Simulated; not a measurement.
# O3PrTm, r2SCAN: a self-consistent calculation at fixed positions

Program: an electronic-structure code (development build), plane waves with its own PAW datasets. The cell is a known structure type with other elements put in, then strained and with its atoms displaced. It was generated, and needn't be a real material.

## Input

Lengths are in Å, energies in eV and positions fractional. Keys for the starting density, mixing and convergence are left out.

```yaml
crystal:
  lattice:
    - [4.141546, -0.020062, -0.010969]
    - [-0.020062, 4.210394, -0.037561]
    - [-0.010969, -0.037561, 4.163045]
  atoms:
    - { symbol: O, position: [0.505977, 0.437463, 0.033106] }
    - { symbol: O, position: [0.991086, 0.470823, 0.476115] }
    - { symbol: O, position: [0.539068, 0.994268, 0.482509] }
    - { symbol: Pr, position: [0.987693, 0.002605, 0.008426] }
    - { symbol: Tm, position: [0.526291, 0.516531, 0.522251] }
kpoints:
  mp_grid: { grid: [4, 4, 4], shift: [0.5, 0.0, 0.0] }
magnetization:
  spin_polarized: false
scf:
  occupations: { method: cold, width: 0.1266 }
  lower_state_search: standard
hamiltonian:
  pseudopotentials: { kind: paw }
  xc: r2scan
basis:
  ecutwfc: 500
```

## Result

- Free energy: -21581.3791 eV per cell, -4316.2758 eV per atom (its zero depends on the PAW datasets)
- Energy extrapolated to zero smearing: -21581.3718 eV per cell
- Valence electrons: 54
- k-points at the start of the run: 32
- Spin: not polarised

Electrons near each atom are the smooth valence density's integral over a sphere (radii in Å: O 0.95, Pr 1.40, Tm 1.40). The spheres may overlap, only waves up to 11 Å⁻¹ are summed, and the values aren't ionic charges.

| Atom | Electrons |
|---|---|
| O 1 | 5.73 |
| O 2 | 5.74 |
| O 3 | 5.72 |
| Pr 4 | 10.16 |
| Tm 5 | 21.72 |

Long-wave Fourier components of the smooth valence density, as its integral over the cell times exp(-iG·r), in electrons:

| h k l | d, Å | Re | Im |
|---|---|---|---|
| 0 1 0 | 4.210 | -15.2 | -1.08 |
| 0 0 1 | 4.162 | -15.6 | -0.34 |
| 1 0 0 | 4.141 | -15.4 | 5.44 |
| 0 1 -1 | 2.987 | 17.5 | -1.34 |
| 1 -1 0 | 2.967 | 16.4 | -0.46 |
| 1 0 -1 | 2.944 | 16.3 | -1.57 |
| 1 1 0 | 2.938 | 15.8 | -2.34 |
| 0 1 1 | 2.934 | 15.9 | -4.19 |
| 1 0 1 | 2.928 | 15.9 | -4.98 |
| 1 -1 1 | 2.426 | 1.33 | 0.02 |
| 1 1 -1 | 2.419 | 1.13 | 3.38 |
| 1 -1 -1 | 2.406 | 1.25 | -3.90 |
| 1 1 1 | 2.382 | 2.50 | 7.04 |
| 0 2 0 | 2.105 | 23.3 | 1.13 |

This state isn't known to be the ground state.
